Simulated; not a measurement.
# Mo2Bi3Sb, a composed functional: a self-consistent calculation at fixed positions

Program: an electronic-structure code (development build), plane waves with its own PAW datasets. The cell is a crystal's, with a point defect. It was generated, and needn't be a real material.

## Input

Lengths are in Å, energies in eV and positions fractional. Keys for the starting density, mixing and convergence are left out.

```yaml
crystal:
  lattice:
    - [-3.162576, 3.179311, 2.73424]
    - [3.161021, -3.176995, 2.729714]
    - [3.165605, 3.180024, -2.731532]
  atoms:
    - { symbol: Mo, position: [0.254011, 0.242515, 0.987206], spin: 2.0 }
    - { symbol: Mo, position: [0.761217, 0.749189, 0.002752], spin: -2.0 }
    - { symbol: Bi, position: [0.661262, 0.200303, 0.812531] }
    - { symbol: Bi, position: [0.150537, 0.337636, 0.507152] }
    - { symbol: Sb, position: [0.35273, 0.837134, 0.202386] }
    - { symbol: Bi, position: [0.837251, 0.665954, 0.493132] }
kpoints:
  mp_grid: { grid: [3, 3, 2], shift: [0, 0, 0] }
magnetization:
  spin_polarized: true
scf:
  occupations: { method: fermi_dirac }
hamiltonian:
  pseudopotentials: { kind: paw }
  xc:
    exchange: pbe
    correlation: pbe
    exx: { coeff: 0.475, omega: 0.307 }
basis:
  ecutwfc: 420
```

## Result

The hybrid ran on the mesh above. Its free energy and density were then corrected to a 4×4×4 mesh, by adding the change that a PBE run showed between the two meshes.

- Free energy: -53618.6813 eV per cell, -8936.4469 eV per atom (its zero depends on the PAW datasets)
- Valence electrons: 88
- k-points at the start of the run: 10
- Spin: collinear, with every site's spin moment under 0.01 μB

Electrons near each atom are the smooth valence density's integral over a sphere (radii in Å: Mo 1.40, Bi 1.40, Sb 1.40). The spheres may overlap, only waves up to 11 Å⁻¹ are summed, and the values aren't ionic charges.

| Atom | Electrons |
|---|---|
| Mo 1 | 13.15 |
| Mo 2 | 13.19 |
| Bi 3 | 13.29 |
| Bi 4 | 13.22 |
| Sb 5 | 13.41 |
| Bi 6 | 13.25 |

Long-wave Fourier components of the smooth valence density, as its integral over the cell times exp(-iG·r), in electrons:

| h k l | d, Å | Re | Im |
|---|---|---|---|
| 0 0 1 | 4.487 | 6.87 | -0.19 |
| 1 -1 0 | 4.483 | 8.45 | -2.64 |
| 1 0 0 | 4.146 | -0.17 | 0.43 |
| 0 1 -1 | 4.143 | -5.93 | 1.43 |
| 1 0 -1 | 4.136 | -0.32 | -0.90 |
| 0 1 0 | 4.134 | -1.34 | -0.34 |
| 1 -1 1 | 3.180 | 5.51 | -0.29 |
| 1 -1 -1 | 3.163 | 1.20 | -3.93 |
| 1 1 -1 | 2.732 | 14.9 | -0.35 |
| 1 0 1 | 2.522 | -19.1 | 1.27 |
| 2 -1 0 | 2.521 | 22.7 | 2.21 |
| 0 1 -2 | 2.521 | -19.2 | -0.12 |
| 1 -2 1 | 2.519 | 23.5 | 3.11 |
| 1 0 -2 | 2.515 | 20.4 | 1.43 |

This state isn't known to be the ground state.
